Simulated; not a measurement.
# RbLa2CoO5, r2SCAN: a self-consistent calculation at fixed positions

Program: an electronic-structure code (development build), plane waves with its own PAW datasets. The cell is a known structure type with other elements put in, at an estimated volume. It was generated, and needn't be a real material.

## Input

Lengths are in Å, energies in eV and positions fractional. Keys for the starting density, mixing and convergence are left out.

```yaml
crystal:
  lattice:
    - [0.0, 5.989905, 0.0]
    - [3.876309, 0.0, 0.0]
    - [1.938155, 2.994952, -5.928137]
  atoms:
    - { symbol: Rb, position: [0.0, 0.0, 0.0] }
    - { symbol: La, position: [0.7038, 0.2038, 0.5924] }
    - { symbol: La, position: [0.2962, 0.7962, 0.4076] }
    - { symbol: Co, position: [0.5, 0.5, 0.0] }
    - { symbol: O, position: [0.5, 0.0, 0.0] }
    - { symbol: O, position: [0.107, 0.348, 0.304] }
    - { symbol: O, position: [0.589, 0.348, 0.304] }
    - { symbol: O, position: [0.893, 0.652, 0.696] }
    - { symbol: O, position: [0.411, 0.652, 0.696] }
kpoints:
  mp_grid: { grid: [4, 5, 3], shift: [0.5, 0.0, 0.0] }
magnetization:
  spin_polarized: false
scf:
  occupations: { method: fermi_dirac }
  lower_state_search: "off"
hamiltonian:
  pseudopotentials: { kind: paw }
  xc: r2scan
basis:
  ecutwfc: 500
```

## Result

- Free energy: -23791.0367 eV per cell, -2643.4485 eV per atom (its zero depends on the PAW datasets)
- Energy extrapolated to zero smearing: -23791.0077 eV per cell
- Valence electrons: 78
- k-points at the start of the run: 30
- Spin: not polarised

Electrons near each atom are the smooth valence density's integral over a sphere (radii in Å: Rb 1.40, La 1.40, Co 1.39, O 0.95). The spheres may overlap, only waves up to 11 Å⁻¹ are summed, and the values aren't ionic charges.

| Atom | Electrons |
|---|---|
| Rb 1 | 7.49 |
| La 2 | 8.37 |
| La 3 | 8.37 |
| Co 4 | 16.52 |
| O 5 | 5.75 |
| O 6 | 5.65 |
| O 7 | 5.65 |
| O 8 | 5.65 |
| O 9 | 5.65 |

Long-wave Fourier components of the smooth valence density, as its integral over the cell times exp(-iG·r), in electrons:

| h k l | d, Å | Re | Im |
|---|---|---|---|
| 0 0 1 | 5.928 | 7.04 | 0.00 |
| 1 0 0 | 5.346 | -19.0 | 0.00 |
| 1 0 1 | 5.346 | -19.0 | 0.00 |
| 0 1 0 | 3.684 | -11.9 | 0.00 |
| 0 1 1 | 3.684 | -11.9 | 0.00 |
| 1 0 2 | 3.299 | -4.74 | 0.00 |
| 1 0 -1 | 3.299 | -4.74 | 0.00 |
| 1 1 1 | 3.254 | 4.44 | 0.00 |
| 1 -1 0 | 3.254 | 4.44 | 0.00 |
| 2 0 1 | 2.995 | 11.0 | 0.00 |
| 0 0 2 | 2.964 | 10.0 | 0.00 |
| 1 1 0 | 2.853 | 17.5 | 0.00 |
| 1 1 2 | 2.853 | 17.5 | 0.00 |
| 1 -1 -1 | 2.853 | 17.5 | 0.00 |

This state isn't known to be the ground state.
